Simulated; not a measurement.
# Ru3S2, ωPBEh: a self-consistent calculation at fixed positions

Program: an electronic-structure code (development build), plane waves with its own PAW datasets. The cell is a known structure type with other elements put in, at an estimated volume. It was generated, and needn't be a real material.

## Input

Lengths are in Å, energies in eV and positions fractional. Keys for the starting density, mixing and convergence are left out.

```yaml
crystal:
  lattice:
    - [4.28193, 0.0, 0.0]
    - [0.039231, 4.281751, 0.0]
    - [0.039231, 0.038874, 4.281573]
  atoms:
    - { symbol: Ru, position: [0.5, 0.247, 0.753], spin: 2.0 }
    - { symbol: Ru, position: [0.753, 0.5, 0.247], spin: 2.0 }
    - { symbol: Ru, position: [0.247, 0.753, 0.5], spin: 2.0 }
    - { symbol: S, position: [0.255, 0.255, 0.255] }
    - { symbol: S, position: [0.745, 0.745, 0.745] }
kpoints:
  mp_grid: { grid: [4, 4, 4], shift: [0, 0, 0] }
magnetization:
  spin_polarized: true
scf:
  occupations: { method: fermi_dirac }
hamiltonian:
  pseudopotentials: { kind: paw }
  xc: wpbeh
basis:
  ecutwfc: 420
```

## Result

- Free energy: -19440.4916 eV per cell, -3888.0983 eV per atom (its zero depends on the PAW datasets)
- Energy extrapolated to zero smearing: -19440.4448 eV per cell
- Valence electrons: 60
- k-points at the start of the run: 13
- Spin: collinear
- Total spin moment of the cell: about -0.8 μB

Electrons near each atom are the smooth valence density's integral over a sphere (radii in Å: Ru 1.40, S 1.32). The spheres may overlap, only waves up to 11 Å⁻¹ are summed, and the values aren't ionic charges. The spin moments are the program's own, from other spheres that don't overlap.

| Atom | Electrons | Spin moment, μB |
|---|---|---|
| Ru 1 | 15.47 | -0.26 |
| Ru 2 | 15.47 | -0.26 |
| Ru 3 | 15.47 | -0.26 |
| S 4 | 5.80 | 0.00 |
| S 5 | 5.80 | 0.00 |

Long-wave Fourier components of the smooth valence density, as its integral over the cell times exp(-iG·r), in electrons:

| h k l | d, Å | Re | Im |
|---|---|---|---|
| 0 0 1 | 4.282 | -12.0 | 0.00 |
| 1 0 0 | 4.282 | -12.0 | 0.00 |
| 0 1 0 | 4.282 | -12.0 | 0.00 |
| 1 0 1 | 3.041 | 4.28 | 0.00 |
| 1 1 0 | 3.041 | 4.28 | 0.00 |
| 0 1 1 | 3.041 | 4.28 | 0.00 |
| 1 -1 0 | 3.014 | -4.95 | -19.6 |
| 1 0 -1 | 3.014 | -4.95 | 19.6 |
| 0 1 -1 | 3.014 | -4.95 | -19.6 |
| 1 1 1 | 2.495 | -23.5 | 0.00 |
| 1 1 -1 | 2.465 | 7.66 | 0.00 |
| 1 -1 1 | 2.465 | 7.66 | 0.00 |
| 1 -1 -1 | 2.465 | 7.66 | 0.00 |
| 0 0 2 | 2.141 | -8.66 | 0.00 |

This state isn't known to be the ground state.
